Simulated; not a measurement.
# CaMnO3, a composed functional: a self-consistent calculation at fixed positions

Program: an electronic-structure code (development build), plane waves with its own PAW datasets. The cell is a known structure type with other elements put in, at an estimated volume. It was generated, and needn't be a real material.

## Input

Lengths are in Å, energies in eV and positions fractional. Keys for the starting density, mixing and convergence are left out.

```yaml
crystal:
  lattice:
    - [2.67145425, 2.70370189, 0.0]
    - [2.67145425, -2.70370189, 0.0]
    - [0.0, 0.0, -3.80614305]
  atoms:
    - { symbol: Ca, position: [0.5, 0.5, 0.0] }
    - { symbol: Mn, position: [0.0, 0.0, 0.5] }
    - { symbol: O, position: [0.0, 0.0, 0.0] }
    - { symbol: O, position: [0.5, 0.0, 0.5] }
    - { symbol: O, position: [0.0, 0.5, 0.5] }
kpoints:
  mp_grid: { grid: [5, 5, 5], shift: [0.0, 0.0, 0.5] }
magnetization:
  spin_polarized: false
scf:
  occupations: { method: fermi_dirac, width: 0.0235 }
  lower_state_search: "off"
hamiltonian:
  pseudopotentials: { kind: paw }
  xc: { exchange: b88, correlation: lyp }
basis:
  ecutwfc: 420
```

## Result

- Free energy: -7440.1341 eV per cell, -1488.0268 eV per atom (its zero depends on the PAW datasets)
- Energy extrapolated to zero smearing: -7440.1250 eV per cell
- Valence electrons: 43
- k-points at the start of the run: 27
- Spin: not polarised

Electrons near each atom are the smooth valence density's integral over a sphere (radii in Å: Ca 1.40, Mn 1.40, O 0.95). The spheres may overlap, only waves up to 11 Å⁻¹ are summed, and the values aren't ionic charges.

| Atom | Electrons |
|---|---|
| Ca 1 | 8.37 |
| Mn 2 | 15.87 |
| O 3 | 5.71 |
| O 4 | 5.70 |
| O 5 | 5.70 |

Long-wave Fourier components of the smooth valence density, as the integral over the cell of the density times exp(-iG·r), in electrons:

| h k l | d, Å | Re | Im |
|---|---|---|---|
| 0 0 1 | 3.806 | -9.94 | 0.00 |
| 0 1 0 | 3.801 | 9.97 | 0.00 |
| 1 0 0 | 3.801 | 9.97 | 0.00 |
| 1 -1 0 | 2.704 | 10.5 | 0.00 |
| 0 1 1 | 2.689 | -10.4 | 0.00 |
| 0 1 -1 | 2.689 | -10.4 | 0.00 |
| 1 0 1 | 2.689 | -10.4 | 0.00 |
| 1 0 -1 | 2.689 | -10.4 | 0.00 |
| 1 1 0 | 2.671 | 10.4 | 0.00 |
| 1 -1 1 | 2.204 | 6.23 | 0.00 |
| 1 -1 -1 | 2.204 | 6.23 | 0.00 |
| 1 1 1 | 2.187 | 6.15 | 0.00 |
| 1 1 -1 | 2.187 | 6.15 | 0.00 |
| 0 0 2 | 1.903 | 18.8 | 0.00 |

This state isn't known to be the ground state. Spin polarisation was switched off, and a magnetic state may lie much lower.
